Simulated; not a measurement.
# Ba2As2, PBEsol: a self-consistent calculation at fixed positions

Program: an electronic-structure code (development build), plane waves with its own PAW datasets. The cell is a known structure type with other elements put in, at an estimated volume. It was generated, and needn't be a real material.

## Input

Lengths are in Å, energies in eV and positions fractional. Keys for the starting density, mixing and convergence are left out.

```yaml
crystal:
  lattice:
    - [5.189748, 0.0, 0.0]
    - [2.594874, -6.127741, 0.0]
    - [0.0, 0.0, -4.41185]
  atoms:
    - { symbol: Ba, position: [0.14, 0.72, 0.75] }
    - { symbol: Ba, position: [0.86, 0.28, 0.25] }
    - { symbol: As, position: [0.436, 0.128, 0.75] }
    - { symbol: As, position: [0.564, 0.872, 0.25] }
kpoints:
  mp_grid: { grid: [4, 3, 4], shift: [0.0, 0.5, 0.0] }
magnetization:
  spin_polarized: false
scf:
  occupations: { method: fermi_dirac, width: 0.0292 }
  lower_state_search: "off"
hamiltonian:
  pseudopotentials: { kind: paw }
  xc: pbesol
basis:
  ecutwfc: 420
```

## Result

- Free energy: -21354.4501 eV per cell, -5338.6125 eV per atom (its zero depends on the PAW datasets)
- Energy extrapolated to zero smearing: -21354.4456 eV per cell
- Valence electrons: 50
- k-points at the start of the run: 21
- Spin: not polarised

Electrons near each atom are the smooth valence density's integral over a sphere (radii in Å: Ba 1.40, As 1.40). The spheres may overlap, only waves up to 11 Å⁻¹ are summed, and the values aren't ionic charges.

| Atom | Electrons |
|---|---|
| Ba 1 | 7.35 |
| Ba 2 | 7.35 |
| As 3 | 13.88 |
| As 4 | 13.88 |

Long-wave Fourier components of the smooth valence density, as its integral over the cell times exp(-iG·r), in electrons:

| h k l | d, Å | Re | Im |
|---|---|---|---|
| 0 1 0 | 6.128 | 15.9 | 0.00 |
| 1 0 0 | 4.779 | -15.4 | 0.00 |
| 1 1 0 | 4.779 | -15.4 | 0.00 |
| 0 1 1 | 3.580 | 7.30 | 0.00 |
| 0 1 -1 | 3.580 | -7.30 | 0.00 |
| 1 0 1 | 3.242 | 14.2 | 0.00 |
| 1 0 -1 | 3.242 | -14.2 | 0.00 |
| 1 1 1 | 3.242 | -14.2 | 0.00 |
| 1 1 -1 | 3.242 | 14.2 | 0.00 |
| 1 2 0 | 3.210 | -14.0 | 0.00 |
| 1 -1 0 | 3.210 | -14.0 | 0.00 |
| 0 2 0 | 3.064 | -7.57 | 0.00 |
| 1 2 1 | 2.596 | -19.2 | 0.00 |
| 1 2 -1 | 2.596 | 19.2 | 0.00 |

This state isn't known to be the ground state.
